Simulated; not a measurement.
# CaRh2Si2, a composed functional: a self-consistent calculation at fixed positions

Program: an electronic-structure code (development build), plane waves with its own PAW datasets. The cell is a known structure type with other elements put in, at an estimated volume. It was generated, and needn't be a real material.

## Input

Lengths are in Å, energies in eV and positions fractional. Keys for the starting density, mixing and convergence are left out.

```yaml
crystal:
  lattice:
    - [0.0, 4.106987, 0.0]
    - [4.106987, 0.0, 0.0]
    - [2.053493, 2.053493, -4.951835]
  atoms:
    - { symbol: Ca, position: [0.0, 0.0, 0.0] }
    - { symbol: Rh, position: [0.75, 0.25, 0.5] }
    - { symbol: Rh, position: [0.25, 0.75, 0.5] }
    - { symbol: Si, position: [0.375, 0.375, 0.25] }
    - { symbol: Si, position: [0.625, 0.625, 0.75] }
kpoints:
  mp_grid: { grid: [5, 5, 4], shift: [0.0, 0.0, 0.5] }
magnetization:
  spin_polarized: false
scf:
  occupations: { method: fermi_dirac, width: 0.1028 }
  lower_state_search: "off"
hamiltonian:
  pseudopotentials: { kind: paw }
  xc: { exchange: pbe, correlation: lda }
basis:
  ecutwfc: 420
```

## Result

- Free energy: -16049.0157 eV per cell, -3209.8031 eV per atom (its zero depends on the PAW datasets)
- Energy extrapolated to zero smearing: -16048.9849 eV per cell
- Valence electrons: 52
- k-points at the start of the run: 30
- Spin: not polarised

Electrons near each atom are the smooth valence density's integral over a sphere (radii in Å: Ca 1.40, Rh 1.40, Si 1.40). The spheres may overlap, only waves up to 11 Å⁻¹ are summed, and the values aren't ionic charges.

| Atom | Electrons |
|---|---|
| Ca 1 | 8.52 |
| Rh 2 | 16.57 |
| Rh 3 | 16.57 |
| Si 4 | 3.84 |
| Si 5 | 3.84 |

Long-wave Fourier components of the smooth valence density, as its integral over the cell times exp(-iG·r), in electrons:

| h k l | d, Å | Re | Im |
|---|---|---|---|
| 0 0 1 | 4.952 | -20.8 | 0.00 |
| 0 1 0 | 3.794 | 4.09 | 0.00 |
| 0 1 1 | 3.794 | 4.09 | 0.00 |
| 1 0 0 | 3.794 | 4.09 | 0.00 |
| 1 0 1 | 3.794 | 4.09 | 0.00 |
| 1 -1 0 | 2.904 | -13.5 | 0.00 |
| 1 1 1 | 2.904 | -13.5 | 0.00 |
| 0 1 2 | 2.573 | 5.79 | 0.00 |
| 0 1 -1 | 2.573 | 5.79 | 0.00 |
| 1 0 2 | 2.573 | 5.79 | 0.00 |
| 1 0 -1 | 2.573 | 5.79 | 0.00 |
| 1 -1 1 | 2.505 | 22.8 | 0.00 |
| 1 -1 -1 | 2.505 | 22.8 | 0.00 |
| 1 1 0 | 2.505 | 22.8 | 0.00 |

This state isn't known to be the ground state.
